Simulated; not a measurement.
# SrPdSn3, PBE: a self-consistent calculation at fixed positions

Program: an electronic-structure code (development build), plane waves with its own PAW datasets. The cell is strained, with displaced atoms. It was generated, and needn't be a real material.

## Input

Lengths are in Å, energies in eV and positions fractional. Keys for the starting density, mixing and convergence are left out.

```yaml
crystal:
  lattice:
    - [0.049427, 4.899284, -0.0019]
    - [4.833279, 0.049427, -0.028473]
    - [2.47473, 2.476582, -5.61575]
  atoms:
    - { symbol: Sr, position: [0.007536, 0.00223, 0.999756] }
    - { symbol: Pd, position: [0.639296, 0.631345, 0.7337] }
    - { symbol: Sn, position: [0.797227, 0.238778, 0.474491] }
    - { symbol: Sn, position: [0.251485, 0.751561, 0.520854] }
    - { symbol: Sn, position: [0.406979, 0.432456, 0.179352] }
kpoints:
  mp_grid: { grid: [4, 4, 3], shift: [0.5, 0.0, 0.5] }
magnetization:
  spin_polarized: false
scf:
  occupations: { method: fermi_dirac }
  lower_state_search: "off"
hamiltonian:
  pseudopotentials: { kind: paw }
  xc: pbe
basis:
  ecutwfc: 420
```

## Result

- Free energy: -28592.3031 eV per cell, -5718.4606 eV per atom (its zero depends on the PAW datasets)
- Energy extrapolated to zero smearing: -28592.2696 eV per cell
- Valence electrons: 70
- k-points at the start of the run: 24
- Spin: not polarised

Electrons near each atom are the smooth valence density's integral over a sphere (radii in Å: Sr 1.40, Pd 1.40, Sn 1.40). The spheres may overlap, only waves up to 11 Å⁻¹ are summed, and the values aren't ionic charges.

| Atom | Electrons |
|---|---|
| Sr 1 | 7.99 |
| Pd 2 | 17.38 |
| Sn 3 | 12.27 |
| Sn 4 | 12.25 |
| Sn 5 | 12.37 |

Long-wave Fourier components of the smooth valence density, as its integral over the cell times exp(-iG·r), in electrons:

| h k l | d, Å | Re | Im |
|---|---|---|---|
| 0 0 1 | 5.600 | -12.1 | 4.85 |
| 1 0 1 | 4.489 | -12.8 | -5.35 |
| 1 0 0 | 4.487 | -8.73 | 4.65 |
| 0 1 1 | 4.456 | -15.2 | -4.39 |
| 0 1 0 | 4.418 | -12.2 | 6.31 |
| 1 1 1 | 3.476 | 9.14 | 0.23 |
| 1 -1 0 | 3.406 | 9.39 | 3.87 |
| 0 1 2 | 2.971 | 21.2 | 1.35 |
| 1 0 2 | 2.970 | 12.0 | 0.94 |
| 1 0 -1 | 2.969 | 10.7 | -0.97 |
| 1 1 2 | 2.965 | 22.0 | 2.13 |
| 1 1 0 | 2.941 | 23.0 | -6.82 |
| 0 1 -1 | 2.938 | 15.2 | -1.18 |
| 1 -1 -1 | 2.920 | 19.7 | -6.75 |

This state isn't known to be the ground state.
